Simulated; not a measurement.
# Ag4P8, a composed functional: a self-consistent calculation at fixed positions

Program: an electronic-structure code (development build), plane waves with its own PAW datasets. The cell is a slab in vacuum. It was generated, and needn't be a real material.

## Input

Lengths are in Å, energies in eV and positions fractional. Keys for the starting density, mixing and convergence are left out.

```yaml
crystal:
  lattice:
    - [6.277821, 0.0, 0.0]
    - [3.189542, -7.425591, 0.0]
    - [0.0, 0.0, 14.156808]
  atoms:
    - { symbol: Ag, position: [0.757432, 0.387115, 0.288528] }
    - { symbol: Ag, position: [0.751779, 0.102731, 0.107297] }
    - { symbol: Ag, position: [0.271414, 0.609233, 0.308765] }
    - { symbol: Ag, position: [0.247808, 0.893369, 0.146811] }
    - { symbol: P, position: [0.575602, 0.708975, 0.037899] }
    - { symbol: P, position: [0.933677, 0.803884, 0.219278] }
    - { symbol: P, position: [0.439033, 0.300935, 0.214653] }
    - { symbol: P, position: [0.082726, 0.187063, 0.02773] }
    - { symbol: P, position: [0.845307, 0.570185, 0.159519] }
    - { symbol: P, position: [0.714134, 0.914722, 0.336876] }
    - { symbol: P, position: [0.170856, 0.418669, 0.10029] }
    - { symbol: P, position: [0.317845, 0.083678, 0.267902] }
kpoints:
  mp_grid: { grid: [3, 3, 1], shift: [0.0, 0.5, 0.0] }
magnetization:
  spin_polarized: false
scf:
  occupations: { method: methfessel_paxton, width: 0.0604 }
  lower_state_search: "off"
hamiltonian:
  pseudopotentials: { kind: paw }
  xc: { exchange: r2scan, correlation: pbe }
basis:
  ecutwfc: 500
```

## Result

- Free energy: -36479.2617 eV per cell, -3039.9385 eV per atom (its zero depends on the PAW datasets)
- Energy extrapolated to zero smearing: -36479.2610 eV per cell
- Valence electrons: 116
- k-points at the start of the run: 5
- Spin: not polarised

Electrons near each atom are the smooth valence density's integral over a sphere (radii in Å: Ag 1.40, P 1.39). The spheres may overlap, only waves up to 11 Å⁻¹ are summed, and the values aren't ionic charges.

| Atom | Electrons |
|---|---|
| Ag 1 | 17.93 |
| Ag 2 | 17.97 |
| Ag 3 | 17.98 |
| Ag 4 | 18.09 |
| P 5 | 4.11 |
| P 6 | 4.80 |
| P 7 | 4.65 |
| P 8 | 4.11 |
| P 9 | 4.75 |
| P 10 | 4.38 |
| P 11 | 4.70 |
| P 12 | 4.32 |

Long-wave Fourier components of the smooth valence density, as its integral over the cell times exp(-iG·r), in electrons:

| h k l | d, Å | Re | Im |
|---|---|---|---|
| 0 0 1 | 14.157 | 29.4 | -88.7 |
| 0 1 0 | 7.426 | 1.43 | 0.01 |
| 0 0 2 | 7.078 | -35.7 | -23.7 |
| 0 1 1 | 6.576 | 21.9 | -0.11 |
| 0 1 -1 | 6.576 | 18.6 | -8.66 |
| 1 1 0 | 5.796 | 29.5 | -0.80 |
| 1 0 0 | 5.768 | 0.30 | 0.25 |
| 1 1 1 | 5.364 | 4.86 | -30.0 |
| 1 1 -1 | 5.364 | 2.54 | 21.0 |
| 1 0 1 | 5.342 | 2.32 | 2.89 |
| 1 0 -1 | 5.342 | 5.21 | 1.44 |
| 0 1 2 | 5.123 | 13.1 | -33.5 |
| 0 1 -2 | 5.123 | 19.2 | 26.6 |
| 0 0 3 | 4.719 | 4.61 | -0.03 |

This state isn't known to be the ground state.
